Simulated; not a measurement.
# CH4, BLYP: a self-consistent calculation at fixed positions

Program: an electronic-structure code (development build), plane waves with its own PAW datasets. The system is an isolated atom, molecule or cluster in a periodic box.

## Input

Lengths are in Å, energies in eV and positions fractional. Keys for the starting density, mixing and convergence are left out.

```yaml
crystal:
  lattice:
    - [9.872527, 0.0, 0.0]
    - [0.0, 9.977953, 0.0]
    - [0.0, 0.0, 9.783623]
  atoms:
    - { symbol: C, position: [0.513269564, 0.464481607, 0.495306689] }
    - { symbol: H, position: [0.421927745, 0.466707535, 0.448103159] }
    - { symbol: H, position: [0.536574576, 0.582530278, 0.505170745] }
    - { symbol: H, position: [0.578072255, 0.436833838, 0.425761806] }
    - { symbol: H, position: [0.519958899, 0.417469722, 0.574238194] }
kpoints:
  mp_grid: { grid: [1, 1, 1], shift: [0.0, 0.0, 0.0] }
magnetization:
  spin_polarized: false
scf:
  occupations: { method: fermi_dirac, width: 0.0326 }
  lower_state_search: "off"
hamiltonian:
  pseudopotentials: { kind: paw }
  xc: blyp
basis:
  ecutwfc: 420
```

## Result

- Free energy: -315.2883 eV per cell, -63.0577 eV per atom (its zero depends on the PAW datasets)
- Energy extrapolated to zero smearing: -315.2883 eV per cell
- Valence electrons: 8
- k-points at the start of the run: 1
- Spin: not polarised

Electrons near each atom are the smooth valence density's integral over a sphere (radii in Å: C 1.06, H 0.66). The spheres may overlap, only waves up to 11 Å⁻¹ are summed, and the values aren't ionic charges.

| Atom | Electrons |
|---|---|
| C 1 | 4.91 |
| H 2 | 0.98 |
| H 3 | 0.75 |
| H 4 | 1.04 |
| H 5 | 1.14 |

Long-wave Fourier components of the smooth valence density, as its integral over the cell times exp(-iG·r), in electrons:

| h k l | d, Å | Re | Im |
|---|---|---|---|
| 0 1 0 | 9.978 | -7.23 | -1.40 |
| 1 0 0 | 9.873 | -7.38 | 0.66 |
| 0 0 1 | 9.784 | -7.40 | -0.38 |
| 1 1 0 | 7.018 | 6.77 | 0.73 |
| 1 -1 0 | 7.018 | 6.58 | -1.85 |
| 0 1 1 | 6.986 | 6.63 | 1.63 |
| 0 1 -1 | 6.986 | 6.76 | 0.89 |
| 1 0 1 | 6.949 | 6.85 | -0.30 |
| 1 0 -1 | 6.949 | 6.83 | -0.88 |
| 1 1 1 | 5.702 | -6.23 | -0.97 |
| 1 1 -1 | 5.702 | -6.31 | -0.34 |
| 1 -1 1 | 5.702 | -6.17 | 1.40 |
| 1 -1 -1 | 5.702 | -6.07 | 1.93 |
| 0 2 0 | 4.989 | 5.28 | 2.38 |

This state isn't known to be the ground state.
